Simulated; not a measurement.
# Mg4Zn4Sr2Sn, PBE: a self-consistent calculation at fixed positions

Program: an electronic-structure code (development build), plane waves with its own PAW datasets. The cell is a crystal's, with a point defect. It was generated, and needn't be a real material.

## Input

Lengths are in Å, energies in eV and positions fractional. Keys for the starting density, mixing and convergence are left out.

```yaml
crystal:
  lattice:
    - [6.945098, 3.928937, 0.0469]
    - [-2.277643, 3.864177, -0.013456]
    - [0.050275, 0.003141, 7.700586]
  atoms:
    - { symbol: Mg, position: [0.166403, 0.508659, 0.620823] }
    - { symbol: Mg, position: [0.673979, 0.982136, 0.6227] }
    - { symbol: Mg, position: [0.334733, 0.004962, 0.381769] }
    - { symbol: Mg, position: [0.818971, 0.516339, 0.360546] }
    - { symbol: Zn, position: [0.17604, 0.488957, 0.265861] }
    - { symbol: Zn, position: [0.668031, 0.008285, 0.256614] }
    - { symbol: Zn, position: [0.333872, 0.037808, 0.761727] }
    - { symbol: Zn, position: [0.822124, 0.527589, 0.725129] }
    - { symbol: Sr, position: [0.010669, 0.987856, 0.998693] }
    - { symbol: Sr, position: [0.504691, 0.495153, 0.999892] }
    - { symbol: Sn, position: [0.506965, 0.573409, 0.552796] }
kpoints:
  mp_grid: { grid: [3, 4, 3], shift: [0.0, 0.0, 0.0] }
magnetization:
  spin_polarized: false
scf:
  occupations: { method: fermi_dirac }
  lower_state_search: "off"
hamiltonian:
  pseudopotentials: { kind: paw }
  xc: pbe
basis:
  ecutwfc: 420
```

## Result

- Free energy: -34083.3952 eV per cell, -3098.4905 eV per atom (its zero depends on the PAW datasets)
- Energy extrapolated to zero smearing: -34083.3018 eV per cell
- Valence electrons: 122
- k-points at the start of the run: 19
- Spin: not polarised

Electrons near each atom are the smooth valence density's integral over a sphere (radii in Å: Mg 1.40, Zn 1.40, Sr 1.40, Sn 1.40). The spheres may overlap, only waves up to 11 Å⁻¹ are summed, and the values aren't ionic charges.

| Atom | Electrons |
|---|---|
| Mg 1 | 8.93 |
| Mg 2 | 9.26 |
| Mg 3 | 8.99 |
| Mg 4 | 8.95 |
| Zn 5 | 11.14 |
| Zn 6 | 11.19 |
| Zn 7 | 11.19 |
| Zn 8 | 11.22 |
| Sr 9 | 7.99 |
| Sr 10 | 8.03 |
| Sn 11 | 12.50 |

Long-wave Fourier components of the smooth valence density, as its integral over the cell times exp(-iG·r), in electrons:

| h k l | d, Å | Re | Im |
|---|---|---|---|
| 1 0 0 | 7.978 | -14.5 | 1.01 |
| 0 0 1 | 7.700 | -23.6 | 3.57 |
| 1 0 1 | 5.573 | 10.3 | -5.58 |
| 1 0 -1 | 5.508 | 10.0 | 1.58 |
| 0 1 0 | 4.485 | -9.63 | 5.19 |
| 2 0 0 | 3.989 | -16.9 | -2.44 |
| 1 -1 0 | 3.939 | -6.61 | 0.93 |
| 0 1 -1 | 3.885 | 12.8 | -3.34 |
| 1 1 0 | 3.880 | -17.0 | -2.47 |
| 0 1 1 | 3.866 | 7.85 | -7.70 |
| 0 0 2 | 3.850 | -17.8 | -4.93 |
| 2 0 1 | 3.559 | 2.86 | 4.68 |
| 2 0 -1 | 3.525 | 27.1 | -2.86 |
| 1 -1 1 | 3.522 | 25.7 | 0.43 |

This state isn't known to be the ground state.
